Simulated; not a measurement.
# Y2S2, r2SCAN: a self-consistent calculation at fixed positions

Program: an electronic-structure code (development build), plane waves with its own PAW datasets. The cell is a known structure type with other elements put in, then strained and with its atoms displaced. It was generated, and needn't be a real material.

## Input

Lengths are in Å, energies in eV and positions fractional. Keys for the starting density, mixing and convergence are left out.

```yaml
crystal:
  lattice:
    - [1.944155, 3.309306, 0.031841]
    - [-1.902504, 3.285259, -0.008917]
    - [-1.840219, 1.111801, 7.311776]
  atoms:
    - { symbol: "Y", position: [0.47391, 0.998722, 0.49514] }
    - { symbol: S, position: [0.238083, 0.465811, 0.69996] }
    - { symbol: S, position: [0.74507, 0.50148, 0.324123] }
    - { symbol: "Y", position: [0.933325, 0.017425, 0.030833] }
kpoints:
  mp_grid: { grid: [5, 6, 3], shift: [0.5, 0.5, 0.0] }
magnetization:
  spin_polarized: false
scf:
  occupations: { method: gaussian, width: 0.1481 }
  lower_state_search: "off"
hamiltonian:
  pseudopotentials: { kind: paw }
  xc: r2scan
basis:
  ecutwfc: 500
```

## Result

- Free energy: -9538.0841 eV per cell, -2384.5210 eV per atom (its zero depends on the PAW datasets)
- Energy extrapolated to zero smearing: -9538.0756 eV per cell
- Valence electrons: 34
- k-points at the start of the run: 45
- Spin: not polarised

Electrons near each atom are the smooth valence density's integral over a sphere (radii in Å: Y 1.40, S 1.32). The spheres may overlap, only waves up to 11 Å⁻¹ are summed, and the values aren't ionic charges.

| Atom | Electrons |
|---|---|
| Y 1 | 9.16 |
| S 2 | 5.47 |
| S 3 | 5.62 |
| Y 4 | 8.73 |

Long-wave Fourier components of the smooth valence density, as its integral over the cell times exp(-iG·r), in electrons:

| h k l | d, Å | Re | Im |
|---|---|---|---|
| 0 0 1 | 7.327 | -4.20 | -1.78 |
| 0 0 2 | 3.663 | 7.43 | -1.38 |
| 1 0 0 | 3.313 | -0.46 | 1.33 |
| 0 1 1 | 3.260 | 2.57 | -1.86 |
| 1 1 0 | 3.257 | -1.18 | 0.64 |
| 0 1 0 | 3.177 | 5.17 | -1.22 |
| 1 0 -1 | 3.177 | 4.57 | 3.17 |
| 1 1 1 | 3.164 | 5.86 | 1.41 |
| 1 0 1 | 2.882 | 14.3 | 1.94 |
| 1 1 -1 | 2.819 | 13.5 | 4.08 |
| 0 1 2 | 2.814 | 11.9 | -2.09 |
| 0 1 -1 | 2.660 | 1.09 | 0.65 |
| 1 1 2 | 2.646 | 3.45 | -1.36 |
| 1 0 -2 | 2.632 | 1.46 | 3.31 |

This state isn't known to be the ground state.
